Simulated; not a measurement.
# Ni2Si4Nd2, PBE: a self-consistent calculation at fixed positions

Program: an electronic-structure code (development build), plane waves with its own PAW datasets. The cell is a known structure type with other elements put in, then strained and with its atoms displaced. It was generated, and needn't be a real material.

## Input

Lengths are in Å, energies in eV and positions fractional. Keys for the starting density, mixing and convergence are left out.

```yaml
crystal:
  lattice:
    - [4.042137, -0.017191, -0.026492]
    - [2.057083, -8.468413, -0.066493]
    - [0.026119, -0.025059, -4.010094]
  atoms:
    - { symbol: Ni, position: [0.444156, 0.195764, 0.500676] }
    - { symbol: Ni, position: [0.53994, 0.840831, 0.514542] }
    - { symbol: Si, position: [0.01564, 0.018993, 0.493995] }
    - { symbol: Nd, position: [0.153678, 0.737242, 0.977272] }
    - { symbol: Nd, position: [0.822684, 0.257003, 0.984247] }
    - { symbol: Si, position: [0.2719, 0.420879, 0.526642] }
    - { symbol: Si, position: [0.70781, 0.570627, 0.501299] }
    - { symbol: Si, position: [0.472538, 0.983287, 0.981802] }
kpoints:
  mp_grid: { grid: [5, 2, 5], shift: [0.0, 0.0, 0.5] }
magnetization:
  spin_polarized: false
scf:
  occupations: { method: fermi_dirac }
  lower_state_search: "off"
hamiltonian:
  pseudopotentials: { kind: paw }
  xc: pbe
basis:
  ecutwfc: 420
```

## Result

- Free energy: -28885.5501 eV per cell, -3610.6938 eV per atom (its zero depends on the PAW datasets)
- Energy extrapolated to zero smearing: -28885.0067 eV per cell
- Valence electrons: 80
- k-points at the start of the run: 26
- Spin: not polarised

Electrons near each atom are the smooth valence density's integral over a sphere (radii in Å: Ni 1.38, Si 1.40, Nd 1.40). The spheres may overlap, only waves up to 11 Å⁻¹ are summed, and the values aren't ionic charges.

| Atom | Electrons |
|---|---|
| Ni 1 | 18.22 |
| Ni 2 | 18.11 |
| Si 3 | 3.54 |
| Nd 4 | 11.65 |
| Nd 5 | 11.73 |
| Si 6 | 4.05 |
| Si 7 | 3.50 |
| Si 8 | 3.56 |

Long-wave Fourier components of the smooth valence density, as its integral over the cell times exp(-iG·r), in electrons:

| h k l | d, Å | Re | Im |
|---|---|---|---|
| 0 1 0 | 8.459 | 14.3 | -2.00 |
| 0 2 0 | 4.229 | -30.3 | 3.77 |
| 0 0 1 | 4.010 | -16.8 | 4.15 |
| 1 1 0 | 3.939 | -7.35 | 1.61 |
| 1 0 0 | 3.924 | -20.9 | -1.38 |
| 0 1 1 | 3.641 | -12.2 | 2.45 |
| 0 1 -1 | 3.606 | -9.50 | 1.44 |
| 1 2 0 | 3.298 | 3.10 | -3.58 |
| 1 -1 0 | 3.272 | -15.4 | -1.43 |
| 0 2 1 | 2.928 | 1.39 | -5.73 |
| 0 2 -1 | 2.892 | 3.90 | -1.91 |
| 1 1 1 | 2.832 | 27.1 | -0.28 |
| 0 3 0 | 2.820 | -20.9 | 8.90 |
| 1 0 1 | 2.818 | 29.8 | 1.05 |

This state isn't known to be the ground state.
